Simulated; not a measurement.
# O4Ag2Cu2, r2SCAN +U: a self-consistent calculation at fixed positions

Program: an electronic-structure code (development build), plane waves with its own PAW datasets. The cell matches entry 1509289 of the Crystallography Open Database, at 0.970 times its volume per atom.

## Input

Lengths are in Å, energies in eV and positions fractional. Keys for the starting density, mixing and convergence are left out.

```yaml
crystal:
  lattice:
    - [6.0141809, 0.0, 0.0]
    - [4.80228722, -1.39020272, -5.52931256]
    - [4.80228722, 1.39020272, -5.52931256]
  atoms:
    - { symbol: O, position: [0.4952, 0.6505, 0.6505] }
    - { symbol: O, position: [0.9952, 0.1505, 0.1505] }
    - { symbol: O, position: [0.0048, 0.8495, 0.8495] }
    - { symbol: O, position: [0.5048, 0.3495, 0.3495] }
    - { symbol: Ag, position: [0.0, 0.0, 0.0] }
    - { symbol: Ag, position: [0.5, 0.5, 0.5] }
    - { symbol: Cu, position: [0.25, 0.25, 0.25] }
    - { symbol: Cu, position: [0.75, 0.75, 0.75] }
kpoints:
  mp_grid: { grid: [4, 7, 7], shift: [0.5, 0.0, 0.0] }
magnetization:
  spin_polarized: true
scf:
  occupations: { method: fermi_dirac }
hamiltonian:
  pseudopotentials: { kind: paw }
  xc: r2scan
  hubbard: { projectors: atomic, sites: [{ species: Cu, l: d, u_eff: 4.93 }] }
basis:
  ecutwfc: 500
```

## Result

- Free energy: -30735.9764 eV per cell, -3841.9970 eV per atom (its zero depends on the PAW datasets)
- Energy extrapolated to zero smearing: -30735.9495 eV per cell
- Valence electrons: 100
- k-points at the start of the run: 56
- Spin: collinear, with every site's spin moment under 0.01 μB

Electrons near each atom are the smooth valence density's integral over a sphere (radii in Å: O 0.95, Ag 1.40, Cu 1.40). The spheres may overlap, only waves up to 11 Å⁻¹ are summed, and the values aren't ionic charges.

| Atom | Electrons |
|---|---|
| O 1 | 5.64 |
| O 2 | 5.64 |
| O 3 | 5.64 |
| O 4 | 5.64 |
| Ag 5 | 18.03 |
| Ag 6 | 18.03 |
| Cu 7 | 19.74 |
| Cu 8 | 19.74 |

Long-wave Fourier components of the smooth valence density, as its integral over the cell times exp(-iG·r), in electrons:

| h k l | d, Å | Re | Im |
|---|---|---|---|
| 0 1 1 | 5.529 | -8.31 | 0.00 |
| 2 2 2 | 2.937 | -18.1 | 0.00 |
| 2 1 1 | 2.860 | 48.2 | 0.00 |
| 0 2 2 | 2.765 | 38.1 | 0.00 |
| 1 0 1 | 2.501 | 4.68 | 0.00 |
| 1 1 0 | 2.501 | 4.68 | 0.00 |
| 1 1 2 | 2.404 | 32.7 | 0.00 |
| 1 2 1 | 2.404 | 32.7 | 0.00 |
| 2 3 3 | 2.391 | 58.1 | 0.00 |
| 2 0 0 | 2.270 | 8.74 | 0.00 |
| 1 0 -1 | 2.171 | 50.5 | 0.00 |
| 1 -1 0 | 2.171 | 50.5 | 0.00 |
| 1 2 3 | 1.993 | -6.05 | 0.00 |
| 1 3 2 | 1.993 | -6.05 | 0.00 |

This state isn't known to be the ground state.
